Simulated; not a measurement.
# La2B4C4, RPBE: a self-consistent calculation at fixed positions

Program: an electronic-structure code (development build), plane waves with its own PAW datasets. The cell matches entry 1526157 of the Crystallography Open Database, at 1.002 times its volume per atom.

## Input

Lengths are in Å, energies in eV and positions fractional. Keys for the starting density, mixing and convergence are left out.

```yaml
crystal:
  lattice:
    - [5.405125, 0.0, 0.0]
    - [0.0, 5.405125, 0.0]
    - [0.0, 0.0, 3.96099]
  atoms:
    - { symbol: La, position: [0.0, 0.0, 0.0] }
    - { symbol: La, position: [0.5, 0.5, 0.0] }
    - { symbol: B, position: [0.3613, 0.8613, 0.5] }
    - { symbol: B, position: [0.1387, 0.3613, 0.5] }
    - { symbol: B, position: [0.6387, 0.1387, 0.5] }
    - { symbol: B, position: [0.8613, 0.6387, 0.5] }
    - { symbol: C, position: [0.1601, 0.6601, 0.5] }
    - { symbol: C, position: [0.3399, 0.1601, 0.5] }
    - { symbol: C, position: [0.8399, 0.3399, 0.5] }
    - { symbol: C, position: [0.6601, 0.8399, 0.5] }
kpoints:
  mp_grid: { grid: [4, 4, 5], shift: [0.0, 0.0, 0.0] }
magnetization:
  spin_polarized: false
scf:
  occupations: { method: fermi_dirac }
  lower_state_search: "off"
hamiltonian:
  pseudopotentials: { kind: paw }
  xc: rpbe
basis:
  ecutwfc: 420
```

## Result

- Free energy: -14160.6676 eV per cell, -1416.0668 eV per atom (its zero depends on the PAW datasets)
- Energy extrapolated to zero smearing: -14160.6322 eV per cell
- Valence electrons: 50
- k-points at the start of the run: 18
- Spin: not polarised

Electrons near each atom are the smooth valence density's integral over a sphere (radii in Å: La 1.40, B 1.15, C 1.06). The spheres may overlap, only waves up to 11 Å⁻¹ are summed, and the values aren't ionic charges.

| Atom | Electrons |
|---|---|
| La 1 | 8.30 |
| La 2 | 8.30 |
| B 3 | 3.74 |
| B 4 | 3.74 |
| B 5 | 3.74 |
| B 6 | 3.74 |
| C 7 | 4.26 |
| C 8 | 4.26 |
| C 9 | 4.26 |
| C 10 | 4.26 |

Long-wave Fourier components of the smooth valence density, as its integral over the cell times exp(-iG·r), in electrons:

| h k l | d, Å | Re | Im |
|---|---|---|---|
| 0 0 1 | 3.961 | -7.90 | 0.00 |
| 1 1 0 | 3.822 | 4.95 | 0.00 |
| 1 -1 0 | 3.822 | 4.95 | 0.00 |
| 1 1 1 | 2.750 | 11.4 | 0.00 |
| 1 1 -1 | 2.750 | 11.4 | 0.00 |
| 1 -1 1 | 2.750 | 11.4 | 0.00 |
| 1 -1 -1 | 2.750 | 11.4 | 0.00 |
| 0 2 0 | 2.703 | 1.88 | 0.00 |
| 2 0 0 | 2.703 | 1.88 | 0.00 |
| 1 2 0 | 2.417 | -2.86 | 0.00 |
| 1 -2 0 | 2.417 | 2.86 | 0.00 |
| 2 1 0 | 2.417 | 2.86 | 0.00 |
| 2 -1 0 | 2.417 | -2.86 | 0.00 |
| 0 2 1 | 2.232 | 7.54 | 0.00 |

This state isn't known to be the ground state.
